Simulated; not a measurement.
# Mg2O2Si2, a composed functional: a self-consistent calculation at fixed positions

Program: an electronic-structure code (development build), plane waves with its own PAW datasets. The cell is a known structure type with other elements put in, at an estimated volume. It was generated, and needn't be a real material.

## Input

Lengths are in Å, energies in eV and positions fractional. Keys for the starting density, mixing and convergence are left out.

```yaml
crystal:
  lattice:
    - [3.730691, 0.0, 0.0]
    - [0.0, 3.730691, 0.0]
    - [0.0, 0.0, 6.368881]
  atoms:
    - { symbol: Mg, position: [0.0, 0.0, 0.0] }
    - { symbol: Mg, position: [0.5, 0.5, 0.0] }
    - { symbol: O, position: [0.5, 0.0, 0.661] }
    - { symbol: O, position: [0.0, 0.5, 0.339] }
    - { symbol: Si, position: [0.5, 0.0, 0.206] }
    - { symbol: Si, position: [0.0, 0.5, 0.794] }
kpoints:
  mp_grid: { grid: [3, 3, 2], shift: [0, 0, 0] }
magnetization:
  spin_polarized: false
scf:
  occupations: { method: fermi_dirac }
hamiltonian:
  pseudopotentials: { kind: paw }
  xc: { exchange: pbesol, correlation: pbesol, exx: { coeff: 0.332 } }
basis:
  ecutwfc: 420
```

## Result

The hybrid ran on the mesh above. Its free energy and density were then corrected to a 5×5×3 mesh, by adding the change that a PBEsol run showed between the two meshes.

- Free energy: -6200.3774 eV per cell, -1033.3962 eV per atom (its zero depends on the PAW datasets)
- Valence electrons: 40
- k-points at the start of the run: 6
- Spin: not polarised

Electrons near each atom are the smooth valence density's integral over a sphere (radii in Å: Mg 1.40, O 0.95, Si 1.40). The spheres may overlap, only waves up to 11 Å⁻¹ are summed, and the values aren't ionic charges.

| Atom | Electrons |
|---|---|
| Mg 1 | 9.91 |
| Mg 2 | 9.91 |
| O 3 | 5.31 |
| O 4 | 5.31 |
| Si 5 | 3.14 |
| Si 6 | 3.14 |

Long-wave Fourier components of the smooth valence density, as its integral over the cell times exp(-iG·r), in electrons:

| h k l | d, Å | Re | Im |
|---|---|---|---|
| 0 0 1 | 6.369 | 13.6 | 0.00 |
| 0 1 1 | 3.219 | 0.00 | 5.69 |
| 0 1 -1 | 3.219 | 0.00 | -5.69 |
| 1 0 1 | 3.219 | 0.00 | -5.69 |
| 1 0 -1 | 3.219 | 0.00 | 5.69 |
| 0 0 2 | 3.184 | 9.02 | 0.00 |
| 1 1 0 | 2.638 | 4.20 | 0.00 |
| 1 -1 0 | 2.638 | 4.20 | 0.00 |
| 1 1 1 | 2.437 | 16.3 | 0.00 |
| 1 1 -1 | 2.437 | 16.3 | 0.00 |
| 1 -1 1 | 2.437 | 16.3 | 0.00 |
| 1 -1 -1 | 2.437 | 16.3 | 0.00 |
| 0 1 2 | 2.422 | 0.00 | -7.40 |
| 0 1 -2 | 2.422 | 0.00 | 7.40 |

This state isn't known to be the ground state.
